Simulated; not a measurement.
# W2Cl8Se2, r2SCAN: a self-consistent calculation at fixed positions

Program: an electronic-structure code (development build), plane waves with its own PAW datasets. The cell is a known structure type with other elements put in, at an estimated volume. It was generated, and needn't be a real material.

## Input

Lengths are in Å, energies in eV and positions fractional. Keys for the starting density, mixing and convergence are left out.

```yaml
crystal:
  lattice:
    - [8.339796, 0.0, 0.0]
    - [-2.223455, 5.720568, 0.0]
    - [-1.722735, -0.142395, 6.757078]
  atoms:
    - { symbol: W, position: [0.7827, 0.1353, 0.2467] }
    - { symbol: W, position: [0.2173, 0.8647, 0.7533] }
    - { symbol: Cl, position: [0.5299, 0.0807, 0.2646] }
    - { symbol: Cl, position: [0.4701, 0.9193, 0.7354] }
    - { symbol: Cl, position: [0.0823, 0.1162, 0.3475] }
    - { symbol: Cl, position: [0.9177, 0.8838, 0.6525] }
    - { symbol: Se, position: [0.7067, 0.3079, 0.9685] }
    - { symbol: Se, position: [0.2933, 0.6921, 0.0315] }
    - { symbol: Cl, position: [0.7135, 0.4502, 0.4478] }
    - { symbol: Cl, position: [0.2865, 0.5498, 0.5522] }
    - { symbol: Cl, position: [0.8963, 0.7507, 0.1564] }
    - { symbol: Cl, position: [0.1037, 0.2493, 0.8436] }
kpoints:
  mp_grid: { grid: [3, 3, 3], shift: [0.0, 0.5, 0.5] }
magnetization:
  spin_polarized: false
scf:
  occupations: { method: fermi_dirac, width: 0.0133 }
  lower_state_search: "off"
hamiltonian:
  pseudopotentials: { kind: paw }
  xc: r2scan
basis:
  ecutwfc: 500
```

## Result

- Free energy: -40415.4804 eV per cell, -3367.9567 eV per atom (its zero depends on the PAW datasets)
- Energy extrapolated to zero smearing: -40415.4781 eV per cell
- Valence electrons: 116
- k-points at the start of the run: 14
- Spin: not polarised

Electrons near each atom are the smooth valence density's integral over a sphere (radii in Å: W 1.40, Cl 1.28, Se 1.40). The spheres may overlap, only waves up to 11 Å⁻¹ are summed, and the values aren't ionic charges.

| Atom | Electrons |
|---|---|
| W 1 | 12.61 |
| W 2 | 12.61 |
| Cl 3 | 6.52 |
| Cl 4 | 6.52 |
| Cl 5 | 6.22 |
| Cl 6 | 6.22 |
| Se 7 | 15.13 |
| Se 8 | 15.13 |
| Cl 9 | 6.15 |
| Cl 10 | 6.15 |
| Cl 11 | 6.13 |
| Cl 12 | 6.13 |

Long-wave Fourier components of the smooth valence density, as the integral over the cell of the density times exp(-iG·r), in electrons:

| h k l | d, Å | Re | Im |
|---|---|---|---|
| 1 0 0 | 7.550 | 2.92 | 0.00 |
| 0 0 1 | 6.757 | 16.4 | 0.00 |
| 1 0 -1 | 5.763 | -28.1 | 0.00 |
| 0 1 0 | 5.719 | 12.2 | 0.00 |
| 1 -1 0 | 5.626 | -29.6 | 0.00 |
| 1 -1 -1 | 4.701 | -29.7 | 0.00 |
| 1 0 1 | 4.527 | 16.8 | 0.00 |
| 0 1 -1 | 4.412 | 8.46 | 0.00 |
| 0 1 1 | 4.321 | -17.3 | 0.00 |
| 1 -1 1 | 4.024 | -13.6 | 0.00 |
| 1 1 0 | 3.933 | 36.0 | 0.00 |
| 2 -1 0 | 3.843 | 39.0 | 0.00 |
| 2 0 0 | 3.775 | -30.3 | 0.00 |
| 2 -1 -1 | 3.726 | 16.5 | 0.00 |

This state isn't known to be the ground state.
